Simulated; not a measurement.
# InFe2Na3O6, PBE: a self-consistent calculation at fixed positions

Program: an electronic-structure code (development build), plane waves with its own PAW datasets. The cell is a known structure type with other elements put in, then strained and with its atoms displaced. It was generated, and needn't be a real material.

## Input

Lengths are in Å, energies in eV and positions fractional. Keys for the starting density, mixing and convergence are left out.

```yaml
crystal:
  lattice:
    - [2.609351, 4.515655, -0.006073]
    - [2.607359, -4.514504, -0.000433]
    - [1.750777, 0.003672, -5.262539]
  atoms:
    - { symbol: In, position: [0.008787, 0.003329, 0.9948] }
    - { symbol: Fe, position: [0.675182, 0.338813, 0.998736] }
    - { symbol: Fe, position: [0.331967, 0.663193, 0.998097] }
    - { symbol: Na, position: [0.506762, 0.512194, 0.497277] }
    - { symbol: Na, position: [0.832415, 0.17082, 0.500388] }
    - { symbol: Na, position: [0.164081, 0.830248, 0.502054] }
    - { symbol: O, position: [0.623611, 0.938182, 0.201994] }
    - { symbol: O, position: [0.07406, 0.376714, 0.787518] }
    - { symbol: O, position: [0.38034, 0.069256, 0.795155] }
    - { symbol: O, position: [0.929122, 0.623127, 0.201766] }
    - { symbol: O, position: [0.758138, 0.754321, 0.806362] }
    - { symbol: O, position: [0.25657, 0.256079, 0.199554] }
kpoints:
  mp_grid: { grid: [4, 4, 4], shift: [0.5, 0.5, 0.0] }
magnetization:
  spin_polarized: false
scf:
  occupations: { method: fermi_dirac }
  lower_state_search: "off"
hamiltonian:
  pseudopotentials: { kind: paw }
  xc: pbe
basis:
  ecutwfc: 420
```

## Result

- Free energy: -22420.1061 eV per cell, -1868.3422 eV per atom (its zero depends on the PAW datasets)
- Energy extrapolated to zero smearing: -22419.9102 eV per cell
- Valence electrons: 108
- k-points at the start of the run: 32
- Spin: not polarised

Electrons near each atom are the smooth valence density's integral over a sphere (radii in Å: In 1.40, Fe 1.40, Na 1.40, O 0.95). The spheres may overlap, only waves up to 11 Å⁻¹ are summed, and the values aren't ionic charges.

| Atom | Electrons |
|---|---|
| In 1 | 13.12 |
| Fe 2 | 15.84 |
| Fe 3 | 15.79 |
| Na 4 | 8.62 |
| Na 5 | 8.59 |
| Na 6 | 8.58 |
| O 7 | 5.70 |
| O 8 | 5.73 |
| O 9 | 5.74 |
| O 10 | 5.73 |
| O 11 | 5.74 |
| O 12 | 5.71 |

Long-wave Fourier components of the smooth valence density, as its integral over the cell times exp(-iG·r), in electrons:

| h k l | d, Å | Re | Im |
|---|---|---|---|
| 0 0 1 | 5.260 | 24.5 | 0.67 |
| 1 -1 0 | 4.515 | -0.94 | -0.12 |
| 1 0 0 | 4.339 | -0.95 | 0.15 |
| 0 1 0 | 4.339 | -2.49 | 0.20 |
| 1 0 1 | 3.927 | -1.11 | 0.51 |
| 0 1 1 | 3.924 | -2.20 | 0.28 |
| 1 -1 1 | 3.428 | -2.41 | -0.43 |
| 1 -1 -1 | 3.424 | -2.21 | -0.56 |
| 0 1 -1 | 2.968 | -4.28 | -0.68 |
| 1 0 -1 | 2.966 | -4.28 | -0.83 |
| 0 0 2 | 2.630 | 26.1 | 0.52 |
| 1 0 2 | 2.592 | -4.58 | 0.30 |
| 0 1 2 | 2.590 | -5.90 | 1.19 |
| 1 1 1 | 2.575 | 6.82 | 0.19 |

This state isn't known to be the ground state.
